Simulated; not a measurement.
# La2In3P4, PBE: a self-consistent calculation at fixed positions

Program: an electronic-structure code (development build), plane waves with its own PAW datasets. The cell is a crystal's, with a point defect. It was generated, and needn't be a real material.

## Input

Lengths are in Å, energies in eV and positions fractional. Keys for the starting density, mixing and convergence are left out.

```yaml
crystal:
  lattice:
    - [3.898875, -0.045844, -0.053796]
    - [-1.98914, 3.422997, 0.101099]
    - [-0.231829, 0.36923, 17.189922]
  atoms:
    - { symbol: La, position: [0.013645, 0.059583, 0.999111] }
    - { symbol: La, position: [0.994528, 0.982205, 0.499574] }
    - { symbol: In, position: [0.655746, 0.315065, 0.164218] }
    - { symbol: In, position: [0.328759, 0.673209, 0.674884] }
    - { symbol: In, position: [0.364067, 0.667234, 0.829254] }
    - { symbol: P, position: [0.313088, 0.674262, 0.093891] }
    - { symbol: P, position: [0.691403, 0.349803, 0.610463] }
    - { symbol: P, position: [0.285689, 0.64981, 0.388551] }
    - { symbol: P, position: [0.599146, 0.279818, 0.898547] }
kpoints:
  mp_grid: { grid: [5, 5, 1], shift: [0.0, 0.5, 0.5] }
magnetization:
  spin_polarized: false
scf:
  occupations: { method: fermi_dirac, width: 0.0167 }
  lower_state_search: "off"
hamiltonian:
  pseudopotentials: { kind: paw }
  xc: pbe
basis:
  ecutwfc: 420
```

## Result

- Free energy: -32318.6398 eV per cell, -3590.9600 eV per atom (its zero depends on the PAW datasets)
- Energy extrapolated to zero smearing: -32318.6369 eV per cell
- Valence electrons: 81
- k-points at the start of the run: 13
- Spin: not polarised

Electrons near each atom are the smooth valence density's integral over a sphere (radii in Å: La 1.40, In 1.40, P 1.39). The spheres may overlap, only waves up to 11 Å⁻¹ are summed, and the values aren't ionic charges.

| Atom | Electrons |
|---|---|
| La 1 | 8.49 |
| La 2 | 8.29 |
| In 3 | 11.54 |
| In 4 | 11.69 |
| In 5 | 11.66 |
| P 6 | 4.80 |
| P 7 | 4.78 |
| P 8 | 4.13 |
| P 9 | 4.85 |

Long-wave Fourier components of the smooth valence density, as its integral over the cell times exp(-iG·r), in electrons:

| h k l | d, Å | Re | Im |
|---|---|---|---|
| 0 0 1 | 17.173 | 7.30 | 11.7 |
| 0 0 2 | 8.587 | 4.35 | -9.78 |
| 0 0 3 | 5.724 | -9.02 | -3.08 |
| 0 0 4 | 4.293 | -9.76 | 8.05 |
| 0 0 5 | 3.435 | 2.57 | -5.55 |
| 1 -1 0 | 3.414 | -7.71 | 8.21 |
| 0 1 0 | 3.397 | -6.25 | 5.39 |
| 1 -1 -1 | 3.377 | 12.9 | 1.11 |
| 0 1 1 | 3.360 | -15.9 | -10.1 |
| 1 0 0 | 3.348 | -8.53 | -7.72 |
| 1 -1 1 | 3.320 | -16.0 | -3.56 |
| 0 1 -1 | 3.306 | 13.2 | -2.21 |
| 1 0 -1 | 3.287 | -17.4 | 7.61 |
| 1 0 1 | 3.285 | 8.77 | -2.49 |

This state isn't known to be the ground state.
